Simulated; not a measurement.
# Li2Ge2O6, PBE: a self-consistent calculation at fixed positions

Program: an electronic-structure code (development build), plane waves with its own PAW datasets. The cell is a known structure type with other elements put in, at an estimated volume. It was generated, and needn't be a real material.

## Input

Lengths are in Å, energies in eV and positions fractional. Keys for the starting density, mixing and convergence are left out.

```yaml
crystal:
  lattice:
    - [2.431332, 4.211191, 0.0]
    - [-2.431332, 4.211191, 0.0]
    - [-2.431332, 1.403727, 4.511568]
  atoms:
    - { symbol: Li, position: [0.359, 0.282, 0.077] }
    - { symbol: Li, position: [0.641, 0.718, 0.923] }
    - { symbol: Ge, position: [0.15363, 0.69274, 0.46089] }
    - { symbol: Ge, position: [0.84637, 0.30726, 0.53911] }
    - { symbol: O, position: [0.5606, 0.2231, 0.7308] }
    - { symbol: O, position: [0.2163, 0.8298, 0.7308] }
    - { symbol: O, position: [0.9539, 0.4855, 0.7308] }
    - { symbol: O, position: [0.4394, 0.7769, 0.2692] }
    - { symbol: O, position: [0.7837, 0.1702, 0.2692] }
    - { symbol: O, position: [0.0461, 0.5145, 0.2692] }
kpoints:
  mp_grid: { grid: [5, 5, 4], shift: [0.0, 0.5, 0.5] }
magnetization:
  spin_polarized: false
scf:
  occupations: { method: fermi_dirac }
  lower_state_search: "off"
hamiltonian:
  pseudopotentials: { kind: paw }
  xc: pbe
basis:
  ecutwfc: 420
```

## Result

- Free energy: -12402.6784 eV per cell, -1240.2678 eV per atom (its zero depends on the PAW datasets)
- Energy extrapolated to zero smearing: -12402.5062 eV per cell
- Valence electrons: 70
- k-points at the start of the run: 50
- Spin: not polarised

Electrons near each atom are the smooth valence density's integral over a sphere (radii in Å: Li 1.40, Ge 1.40, O 0.95). The spheres may overlap, only waves up to 11 Å⁻¹ are summed, and the values aren't ionic charges.

| Atom | Electrons |
|---|---|
| Li 1 | 3.53 |
| Li 2 | 3.53 |
| Ge 3 | 14.91 |
| Ge 4 | 14.91 |
| O 5 | 5.71 |
| O 6 | 5.71 |
| O 7 | 5.71 |
| O 8 | 5.71 |
| O 9 | 5.71 |
| O 10 | 5.71 |

Long-wave Fourier components of the smooth valence density, as its integral over the cell times exp(-iG·r), in electrons:

| h k l | d, Å | Re | Im |
|---|---|---|---|
| 0 0 1 | 4.512 | -21.8 | 0.00 |
| 0 1 1 | 4.021 | 12.1 | 0.00 |
| 1 0 0 | 4.021 | 12.1 | 0.00 |
| 1 1 0 | 4.021 | 12.1 | 0.00 |
| 0 1 0 | 3.575 | -11.5 | 0.00 |
| 1 0 -1 | 3.575 | -11.5 | 0.00 |
| 1 1 1 | 3.575 | -11.5 | 0.00 |
| 1 0 1 | 2.638 | -14.2 | 0.00 |
| 0 1 2 | 2.638 | -14.2 | 0.00 |
| 1 1 -1 | 2.638 | -14.2 | 0.00 |
| 1 -1 -1 | 2.431 | 9.39 | 0.00 |
| 1 2 1 | 2.431 | 9.39 | 0.00 |
| 2 1 0 | 2.431 | 9.39 | 0.00 |
| 0 1 -1 | 2.277 | 1.67 | 0.00 |

This state isn't known to be the ground state.
